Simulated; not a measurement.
# Y3F9, PBE: a self-consistent calculation at fixed positions

Program: an electronic-structure code (development build), plane waves with its own PAW datasets. The cell is strained, with displaced atoms. It was generated, and needn't be a real material.

## Input

Lengths are in Å, energies in eV and positions fractional. Keys for the starting density, mixing and convergence are left out.

```yaml
crystal:
  lattice:
    - [5.706131, -0.094766, 0.035899]
    - [-0.094766, 5.634742, 0.06428]
    - [0.035899, 0.06428, 5.709639]
  atoms:
    - { symbol: "Y", position: [0.548474, 0.520903, 0.964301] }
    - { symbol: "Y", position: [0.983368, 0.498134, 0.473855] }
    - { symbol: "Y", position: [0.4879, 0.993585, 0.498624] }
    - { symbol: F, position: [0.511189, 0.500057, 0.466106] }
    - { symbol: F, position: [0.252927, 0.276441, 0.29361] }
    - { symbol: F, position: [0.760306, 0.274001, 0.217624] }
    - { symbol: F, position: [0.78494, 0.778692, 0.243029] }
    - { symbol: F, position: [0.259268, 0.75933, 0.253902] }
    - { symbol: F, position: [0.239887, 0.723824, 0.729851] }
    - { symbol: F, position: [0.726279, 0.722139, 0.733663] }
    - { symbol: F, position: [0.761262, 0.221158, 0.752919] }
    - { symbol: F, position: [0.25826, 0.221711, 0.779487] }
kpoints:
  mp_grid: { grid: [3, 3, 3], shift: [0.5, 0.0, 0.0] }
magnetization:
  spin_polarized: false
scf:
  occupations: { method: fermi_dirac }
  lower_state_search: "off"
hamiltonian:
  pseudopotentials: { kind: paw }
  xc: pbe
basis:
  ecutwfc: 420
```

## Result

- Free energy: -18841.0363 eV per cell, -1570.0864 eV per atom (its zero depends on the PAW datasets)
- Energy extrapolated to zero smearing: -18841.0363 eV per cell
- Valence electrons: 96
- k-points at the start of the run: 14
- Spin: not polarised

Electrons near each atom are the smooth valence density's integral over a sphere (radii in Å: Y 1.40, F 0.96). The spheres may overlap, only waves up to 11 Å⁻¹ are summed, and the values aren't ionic charges.

| Atom | Electrons |
|---|---|
| Y 1 | 8.77 |
| Y 2 | 8.62 |
| Y 3 | 8.54 |
| F 4 | 6.71 |
| F 5 | 6.71 |
| F 6 | 6.71 |
| F 7 | 6.69 |
| F 8 | 6.70 |
| F 9 | 6.70 |
| F 10 | 6.79 |
| F 11 | 6.68 |
| F 12 | 6.66 |

Long-wave Fourier components of the smooth valence density, as its integral over the cell times exp(-iG·r), in electrons:

| h k l | d, Å | Re | Im |
|---|---|---|---|
| 0 0 1 | 5.708 | -15.4 | -0.86 |
| 1 0 0 | 5.703 | -13.6 | 2.82 |
| 0 1 0 | 5.631 | -15.2 | 1.27 |
| 1 -1 0 | 4.076 | -0.35 | -1.83 |
| 1 0 1 | 4.061 | 0.00 | 0.94 |
| 0 1 1 | 4.056 | 0.55 | -0.04 |
| 1 0 -1 | 4.008 | 0.62 | 6.69 |
| 0 1 -1 | 3.963 | 0.16 | -2.90 |
| 1 1 0 | 3.941 | -0.14 | -4.03 |
| 1 -1 -1 | 3.329 | 10.5 | -1.59 |
| 1 -1 1 | 3.306 | 9.61 | 0.67 |
| 1 1 1 | 3.282 | 14.1 | -0.44 |
| 1 1 -1 | 3.206 | 9.35 | -1.76 |
| 0 0 2 | 2.854 | -22.2 | 6.24 |

This state isn't known to be the ground state.
